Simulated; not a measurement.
# Si4Ni2Er2, PBE: a self-consistent calculation at fixed positions

Program: an electronic-structure code (development build), plane waves with its own PAW datasets. The cell is a known structure type with other elements put in, at an estimated volume. It was generated, and needn't be a real material.

## Input

Lengths are in Å, energies in eV and positions fractional. Keys for the starting density, mixing and convergence are left out.

```yaml
crystal:
  lattice:
    - [3.95042438, 0.0, 0.0]
    - [1.97521219, -4.80534585, 0.0]
    - [0.0, 0.0, -6.33062472]
  atoms:
    - { symbol: Si, position: [0.356, 0.288, 0.944], spin: 0.0 }
    - { symbol: Si, position: [0.644, 0.712, 0.444], spin: 0.0 }
    - { symbol: Si, position: [0.644, 0.712, 0.056], spin: 0.0 }
    - { symbol: Si, position: [0.356, 0.288, 0.556], spin: 0.0 }
    - { symbol: Ni, position: [0.791, 0.418, 0.75], spin: 2.0 }
    - { symbol: Ni, position: [0.209, 0.582, 0.25], spin: -2.0 }
    - { symbol: Er, position: [0.072, 0.856, 0.75], spin: 3.0 }
    - { symbol: Er, position: [0.928, 0.144, 0.25], spin: -3.0 }
kpoints:
  mp_grid: { grid: [5, 4, 3], shift: [0.0, 0.0, 0.5] }
magnetization:
  spin_polarized: true
scf:
  occupations: { method: gaussian, width: 0.2066 }
hamiltonian:
  pseudopotentials: { kind: paw }
  xc: pbe
basis:
  ecutwfc: 420
```

## Result

- Free energy: -38401.8537 eV per cell, -4800.2317 eV per atom (its zero depends on the PAW datasets)
- Energy extrapolated to zero smearing: -38401.7318 eV per cell
- Valence electrons: 96
- k-points at the start of the run: 31 (the crystal's symmetry wasn't imposed)
- Spin: collinear
- Total spin moment of the cell: about 0.0 μB

Electrons near each atom are the smooth valence density's integral over a sphere (radii in Å: Si 1.40, Ni 1.38, Er 1.40). The spheres may overlap, only waves up to 11 Å⁻¹ are summed, and the values aren't ionic charges. The spin moments are the program's own, from other spheres that don't overlap.

| Atom | Electrons | Spin moment, μB |
|---|---|---|
| Si 1 | 3.59 | 0.00 |
| Si 2 | 3.59 | 0.00 |
| Si 3 | 3.60 | 0.00 |
| Si 4 | 3.60 | -0.01 |
| Ni 5 | 18.18 | -0.01 |
| Ni 6 | 18.18 | 0.01 |
| Er 7 | 20.14 | 2.55 |
| Er 8 | 20.14 | -2.55 |

Long-wave Fourier components of the smooth valence density, as its integral over the cell times exp(-iG·r), in electrons:

| h k l | d, Å | Re | Im |
|---|---|---|---|
| 0 1 0 | 4.805 | -7.61 | 0.00 |
| 0 1 1 | 3.828 | -8.92 | 0.00 |
| 0 1 -1 | 3.828 | 8.92 | 0.00 |
| 1 0 0 | 3.654 | 32.6 | 0.00 |
| 1 1 0 | 3.654 | 32.6 | 0.00 |
| 0 0 2 | 3.165 | -54.2 | 0.00 |
| 1 0 1 | 3.164 | -12.7 | 0.00 |
| 1 0 -1 | 3.164 | 12.7 | 0.00 |
| 1 1 1 | 3.164 | 12.7 | 0.00 |
| 1 1 -1 | 3.164 | -12.7 | 0.00 |
| 0 1 2 | 2.643 | 5.40 | 0.00 |
| 0 1 -2 | 2.643 | 5.40 | 0.00 |
| 1 2 0 | 2.488 | -9.86 | 0.00 |
| 1 -1 0 | 2.488 | -9.86 | 0.00 |

This state isn't known to be the ground state. An open f shell has many self-consistent states, and a run often ends in a higher one.
